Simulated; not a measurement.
# Ge2Al2Lu, a composed functional: a self-consistent calculation at fixed positions

Program: an electronic-structure code (development build), plane waves with its own PAW datasets. The cell is a known structure type with other elements put in, then strained and with its atoms displaced. It was generated, and needn't be a real material.

## Input

Lengths are in Å, energies in eV and positions fractional. Keys for the starting density, mixing and convergence are left out.

```yaml
crystal:
  lattice:
    - [1.936953, 3.503775, 0.07613]
    - [-2.151265, 3.627508, 0.177258]
    - [-0.161842, 0.234125, 6.717528]
  atoms:
    - { symbol: Ge, position: [0.347065, 0.321782, 0.268678] }
    - { symbol: Ge, position: [0.678504, 0.664944, 0.737673] }
    - { symbol: Al, position: [0.3469, 0.335755, 0.643326] }
    - { symbol: Al, position: [0.668476, 0.67833, 0.362102] }
    - { symbol: Lu, position: [0.991644, 0.998441, 0.004816] }
kpoints:
  mp_grid: { grid: [3, 3, 2], shift: [0, 0, 0] }
magnetization:
  spin_polarized: false
scf:
  occupations: { method: fermi_dirac }
hamiltonian:
  pseudopotentials: { kind: paw }
  xc:
    exchange: hjs_pbesol
    correlation: pbesol
    exx: { coeff: 0.337, omega: 0.287 }
basis:
  ecutwfc: 420
```

## Result

The hybrid ran on the mesh above. Its free energy and density were then corrected to a 5×5×3 mesh, by adding the change that a PBEsol run showed between the two meshes.

- Free energy: -24256.6924 eV per cell, -4851.3385 eV per atom (its zero depends on the PAW datasets)
- Valence electrons: 59
- k-points at the start of the run: 10
- Spin: not polarised

Electrons near each atom are the smooth valence density's integral over a sphere (radii in Å: Ge 1.40, Al 1.40, Lu 1.40). The spheres may overlap, only waves up to 11 Å⁻¹ are summed, and the values aren't ionic charges.

| Atom | Electrons |
|---|---|
| Ge 1 | 13.36 |
| Ge 2 | 13.35 |
| Al 3 | 2.28 |
| Al 4 | 2.28 |
| Lu 5 | 22.80 |

Long-wave Fourier components of the smooth valence density, as its integral over the cell times exp(-iG·r), in electrons:

| h k l | d, Å | Re | Im |
|---|---|---|---|
| 0 0 1 | 6.700 | 17.5 | -0.59 |
| 0 1 0 | 3.630 | 7.84 | -0.21 |
| 1 1 0 | 3.555 | 6.73 | 1.68 |
| 1 0 0 | 3.453 | 7.03 | 1.87 |
| 0 0 2 | 3.350 | -2.48 | -0.28 |
| 0 1 1 | 3.297 | 2.32 | -0.84 |
| 1 1 1 | 3.232 | 35.7 | -0.43 |
| 0 1 -1 | 3.095 | 35.2 | 1.85 |
| 1 0 -1 | 3.076 | 34.8 | 0.37 |
| 1 0 1 | 3.062 | 2.47 | 1.93 |
| 1 1 -1 | 3.055 | 2.52 | 1.83 |
| 0 1 2 | 2.560 | 26.5 | -0.73 |
| 1 1 2 | 2.525 | 21.6 | -0.50 |
| 1 0 -2 | 2.411 | 20.3 | 1.43 |

This state isn't known to be the ground state.
